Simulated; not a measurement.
# LaSb, PBE with spin-orbit coupling: a self-consistent calculation at fixed positions

Program: an electronic-structure code (development build), plane waves with its own PAW datasets. The cell is a known structure type with other elements put in, at an estimated volume. It was generated, and needn't be a real material.

## Input

Lengths are in Å, energies in eV and positions fractional. Keys for the starting density, mixing and convergence are left out.

```yaml
crystal:
  lattice:
    - [0.0, 3.149094, 3.149094]
    - [3.149094, 0.0, 3.149094]
    - [3.149094, 3.149094, 0.0]
  atoms:
    - { symbol: La, position: [0.0, 0.0, 0.0] }
    - { symbol: Sb, position: [0.5, 0.5, 0.5] }
kpoints:
  mp_grid: { grid: [5, 5, 5], shift: [0.0, 0.0, 0.0] }
magnetization:
  noncollinear: true
  spin_orbit: true
scf:
  occupations: { method: gaussian, width: 0.2599 }
hamiltonian:
  pseudopotentials: { kind: paw_fr }
  xc: pbe
basis:
  ecutwfc: 420
```

## Result

- Free energy: -12744.7068 eV per cell, -6372.3534 eV per atom (its zero depends on the PAW datasets)
- Energy extrapolated to zero smearing: -12744.6992 eV per cell
- Valence electrons: 26
- k-points at the start of the run: 10
- Spin: spinor wavefunctions, with every site's spin moment under 0.01 μB

Electrons near each atom are the smooth valence density's integral over a sphere (radii in Å: La 1.40, Sb 1.40). The spheres may overlap, only waves up to 11 Å⁻¹ are summed, and the values aren't ionic charges.

| Atom | Electrons |
|---|---|
| La 1 | 8.26 |
| Sb 2 | 13.35 |

Long-wave Fourier components of the smooth valence density, as its integral over the cell times exp(-iG·r), in electrons:

| h k l | d, Å | Re | Im |
|---|---|---|---|
| 0 0 1 | 3.636 | -5.04 | 0.00 |
| 0 1 0 | 3.636 | -5.04 | 0.00 |
| 1 0 0 | 3.636 | -5.04 | 0.00 |
| 1 1 1 | 3.636 | -5.04 | 0.00 |
| 0 1 1 | 3.149 | 13.6 | 0.00 |
| 1 0 1 | 3.149 | 13.6 | 0.00 |
| 1 1 0 | 3.149 | 13.6 | 0.00 |
| 0 1 -1 | 2.227 | 8.65 | 0.00 |
| 1 0 -1 | 2.227 | 8.65 | 0.00 |
| 1 1 2 | 2.227 | 8.65 | 0.00 |
| 1 2 1 | 2.227 | 8.65 | 0.00 |
| 1 -1 0 | 2.227 | 8.65 | 0.00 |
| 2 1 1 | 2.227 | 8.65 | 0.00 |
| 0 1 2 | 1.899 | -4.24 | 0.00 |

This state isn't known to be the ground state.
